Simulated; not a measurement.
# Ba2Al2Ge2H2, r2SCAN: a self-consistent calculation at fixed positions

Program: an electronic-structure code (development build), plane waves with its own PAW datasets. The cell is a known structure type with other elements put in, at an estimated volume, with no exact symmetry. It was generated, and needn't be a real material.

## Input

Lengths are in Å, energies in eV and positions fractional. Keys for the starting density, mixing and convergence are left out.

```yaml
crystal:
  lattice:
    - [2.09387927, 3.62745421, -4.9470067]
    - [-2.21600432, 3.86739853, 0.12222716]
    - [2.00271552, 3.91369126, 5.11552263]
  atoms:
    - { symbol: Ba, position: [0.006864, 0.991273, 0.996866] }
    - { symbol: Ba, position: [0.512523, 0.971218, 0.519015] }
    - { symbol: Al, position: [0.064726, 0.6748, 0.601715] }
    - { symbol: Al, position: [0.57512, 0.667994, 0.109378] }
    - { symbol: Ge, position: [0.430899, 0.371532, 0.881852] }
    - { symbol: Ge, position: [0.944922, 0.315897, 0.398047] }
    - { symbol: H, position: [0.391716, 0.658735, 0.271926] }
    - { symbol: H, position: [0.894173, 0.652497, 0.772214] }
kpoints:
  mp_grid: { grid: [3, 5, 3], shift: [0.0, 0.0, 0.0] }
magnetization:
  spin_polarized: false
scf:
  occupations: { method: fermi_dirac, width: 0.0868 }
  lower_state_search: "off"
hamiltonian:
  pseudopotentials: { kind: paw }
  xc: r2scan
basis:
  ecutwfc: 500
```

## Result

- Free energy: -21652.0138 eV per cell, -2706.5017 eV per atom (its zero depends on the PAW datasets)
- Energy extrapolated to zero smearing: -21652.0135 eV per cell
- Valence electrons: 56
- k-points at the start of the run: 23
- Spin: not polarised

Electrons near each atom are the smooth valence density's integral over a sphere (radii in Å: Ba 1.40, Al 1.40, Ge 1.40, H 0.66). The spheres may overlap, only waves up to 11 Å⁻¹ are summed, and the values aren't ionic charges.

| Atom | Electrons |
|---|---|
| Ba 1 | 7.41 |
| Ba 2 | 7.42 |
| Al 3 | 2.27 |
| Al 4 | 2.15 |
| Ge 5 | 13.13 |
| Ge 6 | 13.15 |
| H 7 | 0.70 |
| H 8 | 0.72 |

Long-wave Fourier components of the smooth valence density, as its integral over the cell times exp(-iG·r), in electrons:

| h k l | d, Å | Re | Im |
|---|---|---|---|
| 0 0 1 | 5.943 | -0.83 | 1.93 |
| 1 0 0 | 5.873 | 0.48 | -0.68 |
| 1 0 -1 | 5.025 | -12.1 | 5.06 |
| 0 1 1 | 4.158 | -2.81 | -0.25 |
| 1 1 0 | 3.988 | 2.88 | -1.07 |
| 1 1 1 | 3.812 | -2.58 | 16.3 |
| 0 1 0 | 3.791 | -4.40 | -13.8 |
| 1 0 1 | 3.652 | -2.67 | -17.0 |
| 0 1 2 | 3.120 | 23.0 | -14.6 |
| 1 -1 -1 | 3.089 | 11.4 | -18.9 |
| 1 0 -2 | 3.059 | 0.99 | -0.22 |
| 2 0 -1 | 3.031 | -0.10 | 0.41 |
| 0 0 2 | 2.972 | 8.90 | 17.7 |
| 1 1 -1 | 2.967 | 22.3 | 13.4 |

This state isn't known to be the ground state.
